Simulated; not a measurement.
# B2O6Li2Cd2, PBE: a self-consistent calculation at fixed positions

Program: an electronic-structure code (development build), plane waves with its own PAW datasets. The cell is strained, with displaced atoms. It was generated, and needn't be a real material.

## Input

Lengths are in Å, energies in eV and positions fractional. Keys for the starting density, mixing and convergence are left out.

```yaml
crystal:
  lattice:
    - [2.047599, 4.018306, 2.550156]
    - [6.210094, 0.003005, 0.064284]
    - [-0.088682, 0.212471, -5.186825]
  atoms:
    - { symbol: B, position: [0.184978, 0.713598, 0.913874] }
    - { symbol: B, position: [0.816843, 0.266751, 0.069378] }
    - { symbol: O, position: [0.380282, 0.814335, 0.852096] }
    - { symbol: O, position: [0.63732, 0.186496, 0.134658] }
    - { symbol: O, position: [0.263323, 0.711705, 0.199111] }
    - { symbol: O, position: [0.709476, 0.29597, 0.767869] }
    - { symbol: Li, position: [0.424284, 0.33111, 0.317572] }
    - { symbol: Li, position: [0.547683, 0.677201, 0.636769] }
    - { symbol: Cd, position: [0.143531, 0.245178, 0.738063] }
    - { symbol: Cd, position: [0.866942, 0.766589, 0.256312] }
    - { symbol: O, position: [0.077733, 0.311395, 0.301159] }
    - { symbol: O, position: [0.964248, 0.672992, 0.728223] }
kpoints:
  mp_grid: { grid: [5, 3, 4], shift: [0.5, 0.0, 0.0] }
magnetization:
  spin_polarized: false
scf:
  occupations: { method: fermi_dirac }
  lower_state_search: "off"
hamiltonian:
  pseudopotentials: { kind: paw }
  xc: pbe
basis:
  ecutwfc: 420
```

## Result

- Free energy: -20641.7646 eV per cell, -1720.1470 eV per atom (its zero depends on the PAW datasets)
- Energy extrapolated to zero smearing: -20641.7646 eV per cell
- Valence electrons: 88
- k-points at the start of the run: 31
- Spin: not polarised

Electrons near each atom are the smooth valence density's integral over a sphere (radii in Å: B 1.15, O 0.95, Li 1.40, Cd 1.40). The spheres may overlap, only waves up to 11 Å⁻¹ are summed, and the values aren't ionic charges.

| Atom | Electrons |
|---|---|
| B 1 | 5.79 |
| B 2 | 5.01 |
| O 3 | 5.76 |
| O 4 | 5.88 |
| O 5 | 5.91 |
| O 6 | 5.83 |
| Li 7 | 4.17 |
| Li 8 | 3.96 |
| Cd 9 | 18.71 |
| Cd 10 | 18.70 |
| O 11 | 5.80 |
| O 12 | 6.01 |

Long-wave Fourier components of the smooth valence density, as its integral over the cell times exp(-iG·r), in electrons:

| h k l | d, Å | Re | Im |
|---|---|---|---|
| 0 1 0 | 5.579 | -3.93 | -0.24 |
| 0 0 1 | 4.502 | 5.67 | 0.56 |
| 1 1 0 | 4.347 | -12.4 | 2.82 |
| 1 0 -1 | 4.278 | -21.6 | 1.91 |
| 1 0 0 | 4.117 | 18.5 | -2.12 |
| 1 1 -1 | 3.945 | -15.6 | 2.59 |
| 0 1 1 | 3.899 | 22.8 | -0.12 |
| 0 1 -1 | 3.208 | -14.5 | 3.01 |
| 1 -1 -1 | 3.025 | -4.11 | 1.06 |
| 1 2 0 | 3.000 | -15.4 | 1.50 |
| 0 2 0 | 2.789 | -48.4 | 1.52 |
| 1 -1 0 | 2.781 | 4.75 | 0.17 |
| 1 2 -1 | 2.691 | 7.13 | -2.59 |
| 1 1 1 | 2.670 | 28.1 | 0.78 |

This state isn't known to be the ground state.
